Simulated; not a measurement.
# Pt3S4Cs2, r2SCAN: a self-consistent calculation at fixed positions

Program: an electronic-structure code (development build), plane waves with its own PAW datasets. The cell matches entry 1537353 of the Crystallography Open Database, at 1.036 times its volume per atom.

## Input

Lengths are in Å, energies in eV and positions fractional. Keys for the starting density, mixing and convergence are left out.

```yaml
crystal:
  lattice:
    - [-5.493989, 0.0, 3.232651]
    - [5.493989, 0.0, 3.232651]
    - [0.0, 6.880133, 3.232651]
  atoms:
    - { symbol: Pt, position: [0.0, 0.0, 0.0] }
    - { symbol: S, position: [0.719, 0.049, 0.232] }
    - { symbol: S, position: [0.281, 0.951, 0.768] }
    - { symbol: S, position: [0.951, 0.281, 0.768] }
    - { symbol: S, position: [0.049, 0.719, 0.232] }
    - { symbol: Pt, position: [0.0, 0.5, 0.0] }
    - { symbol: Pt, position: [0.5, 0.0, 0.0] }
    - { symbol: Cs, position: [0.658, 0.658, 0.684] }
    - { symbol: Cs, position: [0.342, 0.342, 0.316] }
kpoints:
  mp_grid: { grid: [4, 4, 3], shift: [0.5, 0.5, 0.0] }
magnetization:
  spin_polarized: false
scf:
  occupations: { method: fermi_dirac, width: 0.0465 }
  lower_state_search: "off"
hamiltonian:
  pseudopotentials: { kind: paw }
  xc: r2scan
basis:
  ecutwfc: 500
```

## Result

- Free energy: -52612.9869 eV per cell, -5845.8874 eV per atom (its zero depends on the PAW datasets)
- Energy extrapolated to zero smearing: -52612.9869 eV per cell
- Valence electrons: 96
- k-points at the start of the run: 16
- Spin: not polarised

Electrons near each atom are the smooth valence density's integral over a sphere (radii in Å: Pt 1.40, S 1.32, Cs 1.40). The spheres may overlap, only waves up to 11 Å⁻¹ are summed, and the values aren't ionic charges.

| Atom | Electrons |
|---|---|
| Pt 1 | 17.06 |
| S 2 | 5.37 |
| S 3 | 5.37 |
| S 4 | 5.37 |
| S 5 | 5.37 |
| Pt 6 | 16.97 |
| Pt 7 | 16.97 |
| Cs 8 | 6.68 |
| Cs 9 | 6.68 |

Long-wave Fourier components of the smooth valence density, as its integral over the cell times exp(-iG·r), in electrons:

| h k l | d, Å | Re | Im |
|---|---|---|---|
| 0 0 1 | 6.880 | 45.4 | 0.00 |
| 1 -1 0 | 5.494 | -12.1 | 0.00 |
| 0 1 0 | 5.165 | 15.4 | 0.00 |
| 0 1 1 | 5.165 | 15.4 | 0.00 |
| 1 0 0 | 5.165 | 15.4 | 0.00 |
| 1 0 1 | 5.165 | 15.4 | 0.00 |
| 1 -1 1 | 4.293 | -18.6 | 0.00 |
| 1 -1 -1 | 4.293 | -18.6 | 0.00 |
| 0 1 2 | 3.541 | 16.2 | 0.00 |
| 0 1 -1 | 3.541 | 16.2 | 0.00 |
| 1 0 2 | 3.541 | 16.2 | 0.00 |
| 1 0 -1 | 3.541 | 16.2 | 0.00 |
| 0 0 2 | 3.440 | 19.0 | 0.00 |
| 1 1 1 | 3.233 | 6.77 | 0.00 |

This state isn't known to be the ground state.
